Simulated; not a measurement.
# Si6Cu6Er6, PBE: a self-consistent calculation at fixed positions

Program: an electronic-structure code (development build), plane waves with its own PAW datasets. The cell is a slab in vacuum. It was generated, and needn't be a real material.

## Input

Lengths are in Å, energies in eV and positions fractional. Keys for the starting density, mixing and convergence are left out.

```yaml
crystal:
  lattice:
    - [4.298486, 0.0, 0.0]
    - [-2.102787, -3.571982, 0.0]
    - [0.0, 0.0, 32.662648]
  atoms:
    - { symbol: Si, position: [0.354538, 0.648714, 0.140475] }
    - { symbol: Si, position: [0.378097, 0.666805, 0.366533] }
    - { symbol: Si, position: [0.444877, 0.61026, 0.591268] }
    - { symbol: Si, position: [0.6705, 0.352064, 0.026528] }
    - { symbol: Si, position: [0.706678, 0.313361, 0.253318] }
    - { symbol: Si, position: [0.716327, 0.285142, 0.481914] }
    - { symbol: Cu, position: [0.346673, 0.655537, 0.029526] }
    - { symbol: Cu, position: [0.350811, 0.654984, 0.256207] }
    - { symbol: Cu, position: [0.392277, 0.643032, 0.476286] }
    - { symbol: Cu, position: [0.694354, 0.366041, 0.142643] }
    - { symbol: Cu, position: [0.705656, 0.294981, 0.364993] }
    - { symbol: Cu, position: [0.746663, 0.304061, 0.591875] }
    - { symbol: Er, position: [0.028352, 0.986619, 0.199539] }
    - { symbol: Er, position: [0.053186, 0.997973, 0.423351] }
    - { symbol: Er, position: [0.078783, 0.944988, 0.647727] }
    - { symbol: Er, position: [0.02765, 0.008315, 0.08612] }
    - { symbol: Er, position: [0.03382, 0.973385, 0.312741] }
    - { symbol: Er, position: [0.098398, 0.981668, 0.535699] }
kpoints:
  mp_grid: { grid: [5, 5, 1], shift: [0.5, 0.5, 0.0] }
magnetization:
  spin_polarized: false
scf:
  occupations: { method: fermi_dirac }
  lower_state_search: "off"
hamiltonian:
  pseudopotentials: { kind: paw }
  xc: pbe
basis:
  ecutwfc: 420
```

## Result

- Free energy: -116089.2811 eV per cell, -6449.4045 eV per atom (its zero depends on the PAW datasets)
- Energy extrapolated to zero smearing: -116087.5580 eV per cell
- Valence electrons: 270
- k-points at the start of the run: 13
- Spin: not polarised

Electrons near each atom are the smooth valence density's integral over a sphere (radii in Å: Si 1.40, Cu 1.40, Er 1.40). The spheres may overlap, only waves up to 11 Å⁻¹ are summed, and the values aren't ionic charges.

| Atom | Electrons |
|---|---|
| Si 1 | 3.41 |
| Si 2 | 3.48 |
| Si 3 | 3.48 |
| Si 4 | 3.15 |
| Si 5 | 3.41 |
| Si 6 | 3.44 |
| Cu 7 | 18.55 |
| Cu 8 | 18.71 |
| Cu 9 | 18.72 |
| Cu 10 | 18.70 |
| Cu 11 | 18.77 |
| Cu 12 | 18.75 |
| Er 13 | 20.01 |
| Er 14 | 20.01 |
| Er 15 | 19.96 |
| Er 16 | 20.00 |
| Er 17 | 20.02 |
| Er 18 | 20.03 |

Long-wave Fourier components of the smooth valence density, as its integral over the cell times exp(-iG·r), in electrons:

| h k l | d, Å | Re | Im |
|---|---|---|---|
| 0 0 1 | 32.663 | -57.7 | -92.9 |
| 0 0 2 | 16.331 | 25.1 | -49.3 |
| 0 0 3 | 10.887 | 4.90 | -0.33 |
| 0 0 4 | 8.166 | -16.6 | -21.7 |
| 0 0 5 | 6.532 | 9.45 | -22.1 |
| 0 0 6 | 5.444 | 3.85 | 1.50 |
| 0 0 7 | 4.666 | -8.92 | -15.0 |
| 0 0 8 | 4.083 | 5.77 | -11.5 |
| 1 0 0 | 3.704 | 44.8 | -19.9 |
| 1 0 1 | 3.681 | -21.2 | -9.09 |
| 1 0 -1 | 3.681 | -14.6 | 9.68 |
| 1 -1 0 | 3.662 | 35.1 | -21.7 |
| 1 -1 1 | 3.639 | -2.43 | 3.81 |
| 1 -1 -1 | 3.639 | -12.5 | 35.7 |

This state isn't known to be the ground state.
